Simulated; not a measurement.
# Fe2Ti4O8, PBE +U: a self-consistent calculation at fixed positions

Program: an electronic-structure code (development build), plane waves with its own PAW datasets. The cell is a known structure type with other elements put in, at an estimated volume. It was generated, and needn't be a real material.

## Input

Lengths are in Å, energies in eV and positions fractional. Keys for the starting density, mixing and convergence are left out.

```yaml
crystal:
  lattice:
    - [0.0, 4.06296859, 4.06296859]
    - [4.06296859, 0.0, 4.06296859]
    - [4.06296859, 4.06296859, 0.0]
  atoms:
    - { symbol: Fe, position: [0.0, 0.0, 0.0], spin: 4.0 }
    - { symbol: Fe, position: [0.25, 0.25, 0.25], spin: 4.0 }
    - { symbol: Ti, position: [0.625, 0.625, 0.625], spin: 1.0 }
    - { symbol: Ti, position: [0.125, 0.625, 0.625], spin: 1.0 }
    - { symbol: Ti, position: [0.625, 0.625, 0.125], spin: 1.0 }
    - { symbol: Ti, position: [0.625, 0.125, 0.625], spin: 1.0 }
    - { symbol: O, position: [0.376, 0.376, 0.376], spin: 0.0 }
    - { symbol: O, position: [0.378, 0.874, 0.874], spin: 0.0 }
    - { symbol: O, position: [0.376, 0.376, 0.872], spin: 0.0 }
    - { symbol: O, position: [0.874, 0.378, 0.874], spin: 0.0 }
    - { symbol: O, position: [0.872, 0.376, 0.376], spin: 0.0 }
    - { symbol: O, position: [0.874, 0.874, 0.874], spin: 0.0 }
    - { symbol: O, position: [0.376, 0.872, 0.376], spin: 0.0 }
    - { symbol: O, position: [0.874, 0.874, 0.378], spin: 0.0 }
kpoints:
  mp_grid: { grid: [4, 4, 4], shift: [0.0, 0.0, 0.0] }
magnetization:
  spin_polarized: true
scf:
  occupations: { method: fermi_dirac }
hamiltonian:
  pseudopotentials: { kind: paw }
  xc: pbe
  hubbard:
    projectors: all-electron-ortho-atomic
    sites:
      - { species: Fe, l: d, u_eff: 3.49 }
      - { species: Ti, l: d, u_eff: 4.29 }
basis:
  ecutwfc: 420
```

## Result

- Free energy: -23492.3846 eV per cell, -1678.0275 eV per atom (its zero depends on the PAW datasets)
- Energy extrapolated to zero smearing: -23492.3821 eV per cell
- Valence electrons: 128
- k-points at the start of the run: 36 (the crystal's symmetry wasn't imposed)
- Spin: collinear
- Total spin moment of the cell: about 4.0 μB

Electrons near each atom are the smooth valence density's integral over a sphere (radii in Å: Fe 1.40, Ti 1.40, O 0.95). The spheres may overlap, only waves up to 11 Å⁻¹ are summed, and the values aren't ionic charges. The spin moments are the program's own, from other spheres that don't overlap.

| Atom | Electrons | Spin moment, μB |
|---|---|---|
| Fe 1 | 17.46 | 2.92 |
| Fe 2 | 17.46 | 2.92 |
| Ti 3 | 11.79 | -0.64 |
| Ti 4 | 11.79 | -0.64 |
| Ti 5 | 11.79 | -0.65 |
| Ti 6 | 11.79 | -0.65 |
| O 7 | 5.92 | 0.05 |
| O 8 | 5.92 | 0.05 |
| O 9 | 5.92 | 0.05 |
| O 10 | 5.92 | 0.05 |
| O 11 | 5.92 | 0.05 |
| O 12 | 5.92 | 0.05 |
| O 13 | 5.92 | 0.05 |
| O 14 | 5.92 | 0.05 |

Long-wave Fourier components of the smooth valence density, as its integral over the cell times exp(-iG·r), in electrons:

| h k l | d, Å | Re | Im |
|---|---|---|---|
| 0 1 1 | 4.063 | 0.00 | 0.05 |
| 0 1 -1 | 2.873 | 22.4 | 0.00 |
| 1 0 -1 | 2.873 | 22.3 | 0.00 |
| 1 1 2 | 2.873 | 22.4 | 0.00 |
| 1 2 1 | 2.873 | 22.2 | 0.00 |
| 1 -1 0 | 2.873 | 22.4 | 0.00 |
| 2 1 1 | 2.873 | 22.4 | 0.00 |
| 0 1 2 | 2.450 | 18.4 | 18.4 |
| 0 2 1 | 2.450 | 18.4 | 18.4 |
| 1 0 2 | 2.450 | 18.5 | 18.5 |
| 1 1 -1 | 2.450 | 18.6 | -18.6 |
| 1 2 0 | 2.450 | 18.6 | 18.6 |
| 1 2 2 | 2.450 | 18.4 | -18.4 |
| 1 -1 1 | 2.450 | 18.5 | -18.5 |

This state isn't known to be the ground state.
